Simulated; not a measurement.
# LaS2Cs, r2SCAN: a self-consistent calculation at fixed positions

Program: an electronic-structure code (development build), plane waves with its own PAW datasets. The cell is a known structure type with other elements put in, at an estimated volume. It was generated, and needn't be a real material.

## Input

Lengths are in Å, energies in eV and positions fractional. Keys for the starting density, mixing and convergence are left out.

```yaml
crystal:
  lattice:
    - [4.307389, 0.0, 0.0]
    - [-2.153695, 3.730313, 0.0]
    - [-2.153695, 1.243438, 7.663594]
  atoms:
    - { symbol: La, position: [0.5, 0.5, 0.5] }
    - { symbol: S, position: [0.2337, 0.7663, 0.7011] }
    - { symbol: S, position: [0.7663, 0.2337, 0.2989] }
    - { symbol: Cs, position: [0.0, 0.0, 0.0] }
kpoints:
  mp_grid: { grid: [5, 5, 3], shift: [0.5, 0.5, 0.0] }
magnetization:
  spin_polarized: false
scf:
  occupations: { method: gaussian, width: 0.1305 }
  lower_state_search: "off"
hamiltonian:
  pseudopotentials: { kind: paw }
  xc: r2scan
basis:
  ecutwfc: 500
```

## Result

- Free energy: -13770.8031 eV per cell, -3442.7008 eV per atom (its zero depends on the PAW datasets)
- Energy extrapolated to zero smearing: -13770.8031 eV per cell
- Valence electrons: 32
- k-points at the start of the run: 24
- Spin: not polarised

Electrons near each atom are the smooth valence density's integral over a sphere (radii in Å: La 1.40, S 1.32, Cs 1.40). The spheres may overlap, only waves up to 11 Å⁻¹ are summed, and the values aren't ionic charges.

| Atom | Electrons |
|---|---|
| La 1 | 8.12 |
| S 2 | 5.39 |
| S 3 | 5.39 |
| Cs 4 | 6.72 |

Long-wave Fourier components of the smooth valence density, as its integral over the cell times exp(-iG·r), in electrons:

| h k l | d, Å | Re | Im |
|---|---|---|---|
| 0 0 1 | 7.664 | -4.99 | 0.00 |
| 0 0 2 | 3.832 | 3.84 | 0.00 |
| 1 0 0 | 3.682 | -0.30 | 0.00 |
| 0 1 0 | 3.682 | -0.30 | 0.00 |
| 1 -1 -1 | 3.682 | -0.30 | 0.00 |
| 1 0 -1 | 3.548 | 2.28 | 0.00 |
| 0 1 1 | 3.548 | 2.28 | 0.00 |
| 1 -1 0 | 3.548 | 2.28 | 0.00 |
| 0 1 -1 | 3.129 | 12.9 | 0.00 |
| 1 0 1 | 3.129 | 12.9 | 0.00 |
| 1 -1 -2 | 3.129 | 12.9 | 0.00 |
| 0 1 2 | 2.897 | 1.50 | 0.00 |
| 1 0 -2 | 2.897 | 1.50 | 0.00 |
| 1 -1 1 | 2.897 | 1.50 | 0.00 |

This state isn't known to be the ground state.
